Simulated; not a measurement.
# Al2S8P2, PBE: a self-consistent calculation at fixed positions

Program: an electronic-structure code (development build), plane waves with its own PAW datasets. The cell is strained, with displaced atoms. It was generated, and needn't be a real material.

## Input

Lengths are in Å, energies in eV and positions fractional. Keys for the starting density, mixing and convergence are left out.

```yaml
crystal:
  lattice:
    - [5.564818, -0.118101, -0.065395]
    - [-0.119364, 5.78501, -0.030762]
    - [-0.105494, -0.0491, 9.308083]
  atoms:
    - { symbol: Al, position: [0.506477, 0.999529, 0.498834] }
    - { symbol: S, position: [0.208779, 0.248826, 0.125212] }
    - { symbol: S, position: [0.817316, 0.740272, 0.12747] }
    - { symbol: S, position: [0.211003, 0.738978, 0.870182] }
    - { symbol: S, position: [0.806701, 0.271253, 0.886969] }
    - { symbol: Al, position: [0.993718, 0.993771, 0.008902] }
    - { symbol: S, position: [0.745058, 0.799424, 0.628475] }
    - { symbol: S, position: [0.253402, 0.206118, 0.62769] }
    - { symbol: S, position: [0.76344, 0.191277, 0.37081] }
    - { symbol: S, position: [0.260751, 0.820813, 0.358741] }
    - { symbol: P, position: [0.994009, 0.506974, 0.991591] }
    - { symbol: P, position: [0.010476, 0.010933, 0.513529] }
kpoints:
  mp_grid: { grid: [3, 3, 2], shift: [0.5, 0.5, 0.5] }
magnetization:
  spin_polarized: false
scf:
  occupations: { method: fermi_dirac }
  lower_state_search: "off"
hamiltonian:
  pseudopotentials: { kind: paw }
  xc: pbe
basis:
  ecutwfc: 420
```

## Result

- Free energy: -9807.6723 eV per cell, -817.3060 eV per atom (its zero depends on the PAW datasets)
- Energy extrapolated to zero smearing: -9807.6722 eV per cell
- Valence electrons: 64
- k-points at the start of the run: 9
- Spin: not polarised

Electrons near each atom are the smooth valence density's integral over a sphere (radii in Å: Al 1.40, S 1.32, P 1.39). The spheres may overlap, only waves up to 11 Å⁻¹ are summed, and the values aren't ionic charges.

| Atom | Electrons |
|---|---|
| Al 1 | 3.05 |
| S 2 | 5.36 |
| S 3 | 5.50 |
| S 4 | 5.38 |
| S 5 | 5.64 |
| Al 6 | 2.87 |
| S 7 | 5.40 |
| S 8 | 5.52 |
| S 9 | 5.39 |
| S 10 | 5.35 |
| P 11 | 5.34 |
| P 12 | 5.05 |

Long-wave Fourier components of the smooth valence density, as the integral over the cell of the density times exp(-iG·r), in electrons:

| h k l | d, Å | Re | Im |
|---|---|---|---|
| 0 0 1 | 9.306 | 0.79 | -0.20 |
| 0 1 0 | 5.781 | 8.96 | -0.21 |
| 1 0 0 | 5.560 | 12.9 | -0.46 |
| 0 1 -1 | 4.936 | -11.1 | 1.61 |
| 0 1 1 | 4.886 | -11.5 | -0.86 |
| 1 0 -1 | 4.823 | 7.00 | 0.15 |
| 1 0 1 | 4.724 | 6.87 | -0.12 |
| 0 0 2 | 4.653 | 8.02 | -0.40 |
| 1 -1 0 | 4.094 | -0.15 | -0.38 |
| 1 1 0 | 3.926 | -0.73 | -1.20 |
| 1 -1 -1 | 3.760 | -2.91 | -1.19 |
| 1 -1 1 | 3.735 | -4.04 | -0.79 |
| 1 1 -1 | 3.649 | -2.14 | 0.83 |
| 0 1 -2 | 3.645 | 1.24 | -0.71 |

This state isn't known to be the ground state.
